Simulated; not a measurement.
# TlLa3, a composed functional: a self-consistent calculation at fixed positions

Program: an electronic-structure code (development build), plane waves with its own PAW datasets. The cell matches entry 1538087 of the Crystallography Open Database, at 0.956 times its volume per atom.

## Input

Lengths are in Å, energies in eV and positions fractional. Keys for the starting density, mixing and convergence are left out.

```yaml
crystal:
  lattice:
    - [5.053663, 0.0, 0.0]
    - [0.0, 5.053663, 0.0]
    - [0.0, 0.0, 5.053663]
  atoms:
    - { symbol: Tl, position: [0.0, 0.0, 0.0] }
    - { symbol: La, position: [0.0, 0.5, 0.5] }
    - { symbol: La, position: [0.5, 0.0, 0.5] }
    - { symbol: La, position: [0.5, 0.5, 0.0] }
kpoints:
  mp_grid: { grid: [4, 4, 4], shift: [0.0, 0.0, 0.0] }
magnetization:
  spin_polarized: false
scf:
  occupations: { method: gaussian, width: 0.0979 }
  lower_state_search: "off"
hamiltonian:
  pseudopotentials: { kind: paw }
  xc: { exchange: rpw86, correlation: lda }
basis:
  ecutwfc: 420
```

## Result

- Free energy: -30738.2040 eV per cell, -7684.5510 eV per atom (its zero depends on the PAW datasets)
- Energy extrapolated to zero smearing: -30738.1807 eV per cell
- Valence electrons: 46
- k-points at the start of the run: 10
- Spin: not polarised

Electrons near each atom are the smooth valence density's integral over a sphere (radii in Å: Tl 1.40, La 1.40). The spheres may overlap, only waves up to 11 Å⁻¹ are summed, and the values aren't ionic charges.

| Atom | Electrons |
|---|---|
| Tl 1 | 11.43 |
| La 2 | 8.35 |
| La 3 | 8.35 |
| La 4 | 8.35 |

Long-wave Fourier components of the smooth valence density, as its integral over the cell times exp(-iG·r), in electrons:

| h k l | d, Å | Re | Im |
|---|---|---|---|
| 0 0 1 | 5.054 | 2.85 | 0.00 |
| 0 1 0 | 5.054 | 2.85 | 0.00 |
| 1 0 0 | 5.054 | 2.85 | 0.00 |
| 0 1 1 | 3.574 | 3.08 | 0.00 |
| 0 1 -1 | 3.574 | 3.08 | 0.00 |
| 1 0 1 | 3.574 | 3.08 | 0.00 |
| 1 0 -1 | 3.574 | 3.08 | 0.00 |
| 1 1 0 | 3.574 | 3.08 | 0.00 |
| 1 -1 0 | 3.574 | 3.08 | 0.00 |
| 1 1 1 | 2.918 | 18.1 | 0.00 |
| 1 1 -1 | 2.918 | 18.1 | 0.00 |
| 1 -1 1 | 2.918 | 18.1 | 0.00 |
| 1 -1 -1 | 2.918 | 18.1 | 0.00 |
| 0 0 2 | 2.527 | 14.1 | 0.00 |

This state isn't known to be the ground state.
